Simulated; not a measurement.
# Ag2Te3PtGa2, a composed functional: a self-consistent calculation at fixed positions

Program: an electronic-structure code (development build), plane waves with its own PAW datasets. The cell is a crystal's, with a point defect. It was generated, and needn't be a real material.

## Input

Lengths are in Å, energies in eV and positions fractional. Keys for the starting density, mixing and convergence are left out.

```yaml
crystal:
  lattice:
    - [-0.08774, 6.126187, -0.091644]
    - [6.142418, -0.08774, 0.023097]
    - [3.005409, 3.106232, -5.812794]
  atoms:
    - { symbol: Ag, position: [0.029382, 0.978892, 0.003967] }
    - { symbol: Ag, position: [0.736977, 0.256289, 0.526005] }
    - { symbol: Te, position: [0.342504, 0.375822, 0.748965] }
    - { symbol: Te, position: [0.569006, 0.131311, 0.263002] }
    - { symbol: Te, position: [0.860934, 0.845651, 0.754639] }
    - { symbol: Pt, position: [0.168642, 0.620647, 0.239737] }
    - { symbol: Ga, position: [0.483962, 0.472892, 0.996956] }
    - { symbol: Ga, position: [0.217263, 0.754397, 0.521364] }
kpoints:
  mp_grid: { grid: [4, 4, 3], shift: [0.5, 0.0, 0.0] }
magnetization:
  spin_polarized: false
scf:
  occupations: { method: gaussian, width: 0.088 }
  lower_state_search: "off"
hamiltonian:
  pseudopotentials: { kind: paw }
  xc: { exchange: { rpbe: 0.66, slater: 0.34 }, correlation: pbe }
basis:
  ecutwfc: 420
```

## Result

- Free energy: -55709.9794 eV per cell, -6963.7474 eV per atom (its zero depends on the PAW datasets)
- Energy extrapolated to zero smearing: -55709.9794 eV per cell
- Valence electrons: 130
- k-points at the start of the run: 24
- Spin: not polarised

Electrons near each atom are the smooth valence density's integral over a sphere (radii in Å: Ag 1.40, Te 1.40, Pt 1.40, Ga 1.40). The spheres may overlap, only waves up to 11 Å⁻¹ are summed, and the values aren't ionic charges.

| Atom | Electrons |
|---|---|
| Ag 1 | 18.17 |
| Ag 2 | 18.12 |
| Te 3 | 14.33 |
| Te 4 | 14.24 |
| Te 5 | 14.28 |
| Pt 6 | 16.94 |
| Ga 7 | 12.28 |
| Ga 8 | 12.30 |

Long-wave Fourier components of the smooth valence density, as its integral over the cell times exp(-iG·r), in electrons:

| h k l | d, Å | Re | Im |
|---|---|---|---|
| 0 0 1 | 5.777 | 0.54 | 1.99 |
| 1 0 1 | 5.478 | -2.34 | -5.23 |
| 0 1 0 | 5.438 | 0.86 | -2.56 |
| 0 1 1 | 5.407 | 4.92 | 6.80 |
| 1 0 0 | 5.344 | 2.65 | -7.45 |
| 1 -1 0 | 4.399 | -1.17 | -8.97 |
| 1 1 1 | 4.275 | 1.67 | -1.91 |
| 1 -1 1 | 3.545 | 45.5 | 38.5 |
| 1 1 2 | 3.463 | 50.5 | -46.3 |
| 1 -1 -1 | 3.456 | 46.9 | -39.0 |
| 1 1 0 | 3.410 | 41.1 | 45.9 |
| 1 0 2 | 3.304 | 6.29 | 4.14 |
| 0 1 -1 | 3.273 | 2.93 | 5.74 |
| 0 1 2 | 3.252 | 6.91 | -3.61 |

This state isn't known to be the ground state.
